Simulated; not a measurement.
# Cs2Cl6Re, r2SCAN: a self-consistent calculation at fixed positions

Program: an electronic-structure code (development build), plane waves with its own PAW datasets. The cell is strained, with displaced atoms. It was generated, and needn't be a real material.

## Input

Lengths are in Å, energies in eV and positions fractional. Keys for the starting density, mixing and convergence are left out.

```yaml
crystal:
  lattice:
    - [-0.026813, 5.039696, 5.089165]
    - [5.192043, -0.064342, 5.126694]
    - [5.103361, 4.988544, 0.024339]
  atoms:
    - { symbol: Cs, position: [0.265134, 0.227003, 0.280199] }
    - { symbol: Cs, position: [0.775879, 0.755425, 0.761213] }
    - { symbol: Cl, position: [0.8416, 0.179165, 0.178926] }
    - { symbol: Cl, position: [0.215668, 0.779387, 0.230658] }
    - { symbol: Cl, position: [0.25841, 0.734342, 0.750307] }
    - { symbol: Cl, position: [0.728529, 0.262932, 0.745109] }
    - { symbol: Cl, position: [0.231425, 0.208949, 0.822472] }
    - { symbol: Cl, position: [0.77479, 0.777334, 0.22532] }
    - { symbol: Re, position: [0.009257, 0.99743, 0.966076] }
kpoints:
  mp_grid: { grid: [3, 3, 3], shift: [0.5, 0.5, 0.0] }
magnetization:
  spin_polarized: false
scf:
  occupations: { method: fermi_dirac }
  lower_state_search: "off"
hamiltonian:
  pseudopotentials: { kind: paw }
  xc: r2scan
basis:
  ecutwfc: 500
```

## Result

- Free energy: -28765.1987 eV per cell, -3196.1332 eV per atom (its zero depends on the PAW datasets)
- Energy extrapolated to zero smearing: -28765.0110 eV per cell
- Valence electrons: 75
- k-points at the start of the run: 14
- Spin: not polarised

Electrons near each atom are the smooth valence density's integral over a sphere (radii in Å: Cs 1.40, Cl 1.28, Re 1.40). The spheres may overlap, only waves up to 11 Å⁻¹ are summed, and the values aren't ionic charges.

| Atom | Electrons |
|---|---|
| Cs 1 | 6.69 |
| Cs 2 | 6.69 |
| Cl 3 | 6.58 |
| Cl 4 | 6.29 |
| Cl 5 | 6.23 |
| Cl 6 | 6.20 |
| Cl 7 | 6.34 |
| Cl 8 | 6.30 |
| Re 9 | 13.91 |

Long-wave Fourier components of the smooth valence density, as the integral over the cell of the density times exp(-iG·r), in electrons:

| h k l | d, Å | Re | Im |
|---|---|---|---|
| 0 1 0 | 5.962 | 18.7 | 0.92 |
| 1 0 0 | 5.905 | 17.8 | -1.71 |
| 1 1 1 | 5.863 | 13.9 | 2.61 |
| 0 0 1 | 5.827 | 17.9 | 2.86 |
| 0 1 1 | 5.160 | 12.9 | -3.10 |
| 1 1 0 | 5.096 | 11.8 | 0.14 |
| 1 0 1 | 5.045 | 11.2 | -0.79 |
| 1 -1 0 | 3.649 | 11.4 | -1.03 |
| 1 2 1 | 3.648 | 10.3 | -2.51 |
| 1 0 -1 | 3.604 | 11.5 | 1.23 |
| 0 1 -1 | 3.590 | 9.96 | 0.40 |
| 2 1 1 | 3.581 | 8.78 | -3.95 |
| 1 1 2 | 3.567 | 8.52 | -6.18 |
| 0 2 1 | 3.132 | 5.92 | -0.98 |

This state isn't known to be the ground state.
